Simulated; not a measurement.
# Pt5Na, r2SCAN: a self-consistent calculation at fixed positions

Program: an electronic-structure code (development build), plane waves with its own PAW datasets. The cell is a known structure type with other elements put in, at an estimated volume, with no exact symmetry. It was generated, and needn't be a real material.

## Input

Lengths are in Å, energies in eV and positions fractional. Keys for the starting density, mixing and convergence are left out.

```yaml
crystal:
  lattice:
    - [5.23291588, -0.02830407, -0.03901532]
    - [-2.64096997, 4.51273811, 0.00312817]
    - [-0.03154766, -0.01529361, 4.31040356]
  atoms:
    - { symbol: Pt, position: [0.514209, 0.009581, 0.496229] }
    - { symbol: Pt, position: [0.491174, 0.509222, 0.531774] }
    - { symbol: Pt, position: [0.997129, 0.511979, 0.518649] }
    - { symbol: Pt, position: [0.326818, 0.669395, 0.99891] }
    - { symbol: Pt, position: [0.643879, 0.307162, 0.991242] }
    - { symbol: Na, position: [0.015901, 0.008441, 0.997193] }
kpoints:
  mp_grid: { grid: [4, 4, 4], shift: [0.0, 0.0, 0.5] }
magnetization:
  spin_polarized: false
scf:
  occupations: { method: fermi_dirac, width: 0.1354 }
  lower_state_search: "off"
hamiltonian:
  pseudopotentials: { kind: paw }
  xc: r2scan
basis:
  ecutwfc: 500
```

## Result

- Free energy: -64172.9650 eV per cell, -10695.4942 eV per atom (its zero depends on the PAW datasets)
- Energy extrapolated to zero smearing: -64172.8395 eV per cell
- Valence electrons: 99
- k-points at the start of the run: 32
- Spin: not polarised

Electrons near each atom are the smooth valence density's integral over a sphere (radii in Å: Pt 1.40, Na 1.40). The spheres may overlap, only waves up to 11 Å⁻¹ are summed, and the values aren't ionic charges.

| Atom | Electrons |
|---|---|
| Pt 1 | 17.37 |
| Pt 2 | 17.29 |
| Pt 3 | 17.29 |
| Pt 4 | 17.21 |
| Pt 5 | 17.21 |
| Na 6 | 8.35 |

Long-wave Fourier components of the smooth valence density, as its integral over the cell times exp(-iG·r), in electrons:

| h k l | d, Å | Re | Im |
|---|---|---|---|
| 1 -1 0 | 4.545 | -21.8 | 0.05 |
| 1 0 0 | 4.502 | -21.8 | -1.45 |
| 0 1 0 | 4.498 | -18.4 | -0.25 |
| 0 0 1 | 4.310 | -5.96 | 5.06 |
| 1 -1 -1 | 3.142 | 5.74 | -2.01 |
| 1 0 -1 | 3.139 | 5.81 | -1.46 |
| 0 1 -1 | 3.123 | 7.93 | 2.11 |
| 1 -1 1 | 3.113 | 6.42 | -0.14 |
| 0 1 1 | 3.101 | 8.45 | -5.75 |
| 1 0 1 | 3.088 | 5.20 | -3.33 |
| 2 -1 0 | 2.616 | 15.4 | -2.58 |
| 1 -2 0 | 2.614 | 15.3 | -1.36 |
| 1 1 0 | 2.590 | 14.9 | 3.98 |
| 2 -2 0 | 2.272 | 22.1 | 1.99 |

This state isn't known to be the ground state.
